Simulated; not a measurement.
# Zr2Ni4, r2SCAN: a self-consistent calculation at fixed positions

Program: an electronic-structure code (development build), plane waves with its own PAW datasets. The cell is a known structure type with other elements put in, then strained and with its atoms displaced. It was generated, and needn't be a real material.

## Input

Lengths are in Å, energies in eV and positions fractional. Keys for the starting density, mixing and convergence are left out.

```yaml
crystal:
  lattice:
    - [-0.004159, 3.289716, 3.295161]
    - [3.369013, -0.024143, 3.315145]
    - [3.360008, 3.300695, -0.015138]
  atoms:
    - { symbol: Zr, position: [0.991535, 0.997131, 0.009249] }
    - { symbol: Zr, position: [0.233302, 0.255211, 0.243459] }
    - { symbol: Ni, position: [0.609513, 0.630697, 0.641042] }
    - { symbol: Ni, position: [0.12195, 0.623447, 0.623339] }
    - { symbol: Ni, position: [0.626118, 0.613691, 0.135835] }
    - { symbol: Ni, position: [0.630095, 0.126836, 0.615218] }
kpoints:
  mp_grid: { grid: [5, 5, 5], shift: [0.5, 0.0, 0.5] }
magnetization:
  spin_polarized: false
scf:
  occupations: { method: fermi_dirac }
  lower_state_search: "off"
hamiltonian:
  pseudopotentials: { kind: paw }
  xc: r2scan
basis:
  ecutwfc: 500
```

## Result

- Free energy: -31772.8999 eV per cell, -5295.4833 eV per atom (its zero depends on the PAW datasets)
- Energy extrapolated to zero smearing: -31772.8086 eV per cell
- Valence electrons: 96
- k-points at the start of the run: 63
- Spin: not polarised

Electrons near each atom are the smooth valence density's integral over a sphere (radii in Å: Zr 1.40, Ni 1.38). The spheres may overlap, only waves up to 11 Å⁻¹ are summed, and the values aren't ionic charges.

| Atom | Electrons |
|---|---|
| Zr 1 | 10.33 |
| Zr 2 | 10.34 |
| Ni 3 | 18.27 |
| Ni 4 | 18.28 |
| Ni 5 | 18.30 |
| Ni 6 | 18.28 |

Long-wave Fourier components of the smooth valence density, as its integral over the cell times exp(-iG·r), in electrons:

| h k l | d, Å | Re | Im |
|---|---|---|---|
| 0 1 0 | 3.864 | -14.6 | 13.3 |
| 0 0 1 | 3.850 | -13.8 | 12.8 |
| 1 0 0 | 3.833 | -13.3 | 13.7 |
| 1 1 1 | 3.826 | -13.6 | -14.7 |
| 0 1 1 | 3.367 | -2.45 | -0.21 |
| 1 1 0 | 3.313 | 2.01 | 0.03 |
| 1 0 1 | 3.307 | 1.09 | -1.05 |
| 1 -1 0 | 2.364 | 8.25 | 1.52 |
| 1 2 1 | 2.363 | 8.40 | 2.66 |
| 1 0 -1 | 2.360 | 8.13 | 1.15 |
| 1 1 2 | 2.355 | 8.43 | 4.50 |
| 0 1 -1 | 2.353 | 8.48 | 0.00 |
| 2 1 1 | 2.328 | 8.16 | -0.51 |
| 0 2 1 | 2.029 | 19.5 | 16.7 |

This state isn't known to be the ground state.
